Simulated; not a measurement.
# BiSb, r2SCAN: a self-consistent calculation at fixed positions

Program: an electronic-structure code (development build), plane waves with its own PAW datasets. The cell is a known structure type with other elements put in, at an estimated volume. It was generated, and needn't be a real material.

## Input

Lengths are in Å, energies in eV and positions fractional. Keys for the starting density, mixing and convergence are left out.

```yaml
crystal:
  lattice:
    - [3.972138, 0.0, 0.0]
    - [0.0, 3.972138, 0.0]
    - [0.0, 0.0, 3.972138]
  atoms:
    - { symbol: Bi, position: [0.0, 0.0, 0.0] }
    - { symbol: Sb, position: [0.5, 0.5, 0.5] }
kpoints:
  mp_grid: { grid: [5, 5, 5], shift: [0.5, 0.5, 0.5] }
magnetization:
  spin_polarized: false
scf:
  occupations: { method: fermi_dirac }
  lower_state_search: "off"
hamiltonian:
  pseudopotentials: { kind: paw }
  xc: r2scan
basis:
  ecutwfc: 500
```

## Result

- Free energy: -18909.4769 eV per cell, -9454.7385 eV per atom (its zero depends on the PAW datasets)
- Energy extrapolated to zero smearing: -18909.4253 eV per cell
- Valence electrons: 30
- k-points at the start of the run: 10
- Spin: not polarised

Electrons near each atom are the smooth valence density's integral over a sphere (radii in Å: Bi 1.40, Sb 1.40). The spheres may overlap, only waves up to 11 Å⁻¹ are summed, and the values aren't ionic charges.

| Atom | Electrons |
|---|---|
| Bi 1 | 12.65 |
| Sb 2 | 12.92 |

Long-wave Fourier components of the smooth valence density, as its integral over the cell times exp(-iG·r), in electrons:

| h k l | d, Å | Re | Im |
|---|---|---|---|
| 0 0 1 | 3.972 | -0.73 | 0.00 |
| 0 1 0 | 3.972 | -0.73 | 0.00 |
| 1 0 0 | 3.972 | -0.73 | 0.00 |
| 0 1 1 | 2.809 | 15.6 | 0.00 |
| 0 1 -1 | 2.809 | 15.6 | 0.00 |
| 1 0 1 | 2.809 | 15.6 | 0.00 |
| 1 0 -1 | 2.809 | 15.6 | 0.00 |
| 1 1 0 | 2.809 | 15.6 | 0.00 |
| 1 -1 0 | 2.809 | 15.6 | 0.00 |
| 1 1 1 | 2.293 | -1.27 | 0.00 |
| 1 1 -1 | 2.293 | -1.27 | 0.00 |
| 1 -1 1 | 2.293 | -1.27 | 0.00 |
| 1 -1 -1 | 2.293 | -1.27 | 0.00 |
| 0 0 2 | 1.986 | 10.1 | 0.00 |

This state isn't known to be the ground state.
